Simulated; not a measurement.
# Eu2Al4P4, PBE: a self-consistent calculation at fixed positions

Program: an electronic-structure code (development build), plane waves with its own PAW datasets. The cell is a known structure type with other elements put in, then strained and with its atoms displaced. It was generated, and needn't be a real material.

## Input

Lengths are in Å, energies in eV and positions fractional. Keys for the starting density, mixing and convergence are left out.

```yaml
crystal:
  lattice:
    - [3.877262, 0.082562, -0.116744]
    - [-1.86713, 3.251199, 0.054449]
    - [-0.5031, -0.01952, 16.573224]
  atoms:
    - { symbol: Eu, position: [0.001042, 0.015478, 0.002251] }
    - { symbol: Eu, position: [0.006146, 0.001385, 0.499077] }
    - { symbol: Al, position: [0.671722, 0.333842, 0.167847] }
    - { symbol: Al, position: [0.333935, 0.674622, 0.673503] }
    - { symbol: Al, position: [0.665193, 0.335923, 0.32774] }
    - { symbol: Al, position: [0.326288, 0.669167, 0.828098] }
    - { symbol: P, position: [0.337208, 0.662374, 0.106119] }
    - { symbol: P, position: [0.661887, 0.334461, 0.605269] }
    - { symbol: P, position: [0.326609, 0.656614, 0.395725] }
    - { symbol: P, position: [0.675518, 0.338615, 0.890734] }
kpoints:
  mp_grid: { grid: [5, 6, 1], shift: [0.5, 0.5, 0.0] }
magnetization:
  spin_polarized: false
scf:
  occupations: { method: fermi_dirac }
  lower_state_search: "off"
hamiltonian:
  pseudopotentials: { kind: paw }
  xc: pbe
basis:
  ecutwfc: 420
```

## Result

- Free energy: -22699.9742 eV per cell, -2269.9974 eV per atom (its zero depends on the PAW datasets)
- Energy extrapolated to zero smearing: -22699.2013 eV per cell
- Valence electrons: 66
- k-points at the start of the run: 15
- Spin: not polarised

Electrons near each atom are the smooth valence density's integral over a sphere (radii in Å: Eu 1.40, Al 1.40, P 1.39). The spheres may overlap, only waves up to 11 Å⁻¹ are summed, and the values aren't ionic charges.

| Atom | Electrons |
|---|---|
| Eu 1 | 14.90 |
| Eu 2 | 14.91 |
| Al 3 | 2.13 |
| Al 4 | 2.07 |
| Al 5 | 2.04 |
| Al 6 | 2.13 |
| P 7 | 4.78 |
| P 8 | 4.70 |
| P 9 | 4.72 |
| P 10 | 4.72 |

Long-wave Fourier components of the smooth valence density, as its integral over the cell times exp(-iG·r), in electrons:

| h k l | d, Å | Re | Im |
|---|---|---|---|
| 0 0 1 | 16.551 | -0.02 | -0.19 |
| 0 0 2 | 8.275 | 29.8 | -0.28 |
| 0 0 3 | 5.517 | -0.41 | -1.15 |
| 0 0 4 | 4.138 | 12.0 | -0.60 |
| 1 0 0 | 3.400 | 15.1 | -0.49 |
| 1 0 -1 | 3.366 | 2.74 | 0.71 |
| 0 0 5 | 3.310 | -0.02 | -1.30 |
| 1 0 1 | 3.296 | -2.55 | 0.24 |
| 0 1 0 | 3.290 | 14.6 | -1.14 |
| 1 -1 0 | 3.275 | 14.9 | 0.67 |
| 1 -1 -1 | 3.244 | -2.77 | 1.71 |
| 0 1 -1 | 3.227 | -2.47 | -0.71 |
| 0 1 1 | 3.227 | 2.40 | -0.99 |
| 1 0 -2 | 3.205 | 20.2 | -0.64 |

This state isn't known to be the ground state.
